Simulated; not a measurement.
# BiKC6, a composed functional: a self-consistent calculation at fixed positions

Program: an electronic-structure code (development build), plane waves with its own PAW datasets. The cell is a known structure type with other elements put in, then strained and with its atoms displaced. It was generated, and needn't be a real material.

## Input

Lengths are in Å, energies in eV and positions fractional. Keys for the starting density, mixing and convergence are left out.

```yaml
crystal:
  lattice:
    - [3.638602, 2.016515, 2.43728]
    - [-3.561172, 1.959347, 2.372138]
    - [-0.010794, -4.015031, 2.437862]
  atoms:
    - { symbol: Bi, position: [0.006972, 0.005513, 0.000278] }
    - { symbol: K, position: [0.485837, 0.486948, 0.515965] }
    - { symbol: C, position: [0.708548, 0.773746, 0.114481] }
    - { symbol: C, position: [0.097421, 0.716391, 0.78959] }
    - { symbol: C, position: [0.789725, 0.096922, 0.722959] }
    - { symbol: C, position: [0.297744, 0.212533, 0.899621] }
    - { symbol: C, position: [0.907398, 0.293051, 0.203649] }
    - { symbol: C, position: [0.206454, 0.888861, 0.280103] }
kpoints:
  mp_grid: { grid: [4, 4, 4], shift: [0.5, 0.0, 0.0] }
magnetization:
  spin_polarized: false
scf:
  occupations: { method: fermi_dirac }
  lower_state_search: "off"
hamiltonian:
  pseudopotentials: { kind: paw }
  xc: { exchange: { rpw86: 0.83, slater: 0.17 }, correlation: lyp }
basis:
  ecutwfc: 420
```

## Result

- Free energy: -15384.2855 eV per cell, -1923.0357 eV per atom (its zero depends on the PAW datasets)
- Energy extrapolated to zero smearing: -15384.1912 eV per cell
- Valence electrons: 48
- k-points at the start of the run: 32
- Spin: not polarised

Electrons near each atom are the smooth valence density's integral over a sphere (radii in Å: Bi 1.40, K 1.40, C 1.06). The spheres may overlap, only waves up to 11 Å⁻¹ are summed, and the values aren't ionic charges.

| Atom | Electrons |
|---|---|
| Bi 1 | 16.19 |
| K 2 | 8.01 |
| C 3 | 3.59 |
| C 4 | 3.80 |
| C 5 | 3.85 |
| C 6 | 3.85 |
| C 7 | 3.80 |
| C 8 | 3.82 |

Long-wave Fourier components of the smooth valence density, as its integral over the cell times exp(-iG·r), in electrons:

| h k l | d, Å | Re | Im |
|---|---|---|---|
| 1 0 0 | 4.743 | 9.26 | -1.14 |
| 0 0 1 | 4.648 | 9.53 | 0.52 |
| 0 1 0 | 4.631 | 8.73 | -0.64 |
| 1 -1 0 | 3.599 | 13.6 | -0.34 |
| 1 0 -1 | 3.522 | 13.3 | 0.74 |
| 0 1 -1 | 3.473 | 12.7 | 0.05 |
| 1 0 1 | 3.148 | 14.1 | -0.59 |
| 0 1 1 | 3.117 | 14.3 | -0.30 |
| 1 1 0 | 3.087 | 13.8 | 0.31 |
| 1 -1 -1 | 2.847 | 4.95 | -0.71 |
| 1 -1 1 | 2.845 | 5.08 | 0.15 |
| 1 1 -1 | 2.762 | 5.73 | -2.08 |
| 1 1 1 | 2.415 | -6.17 | -0.78 |
| 2 0 0 | 2.371 | 5.06 | 0.23 |

This state isn't known to be the ground state.
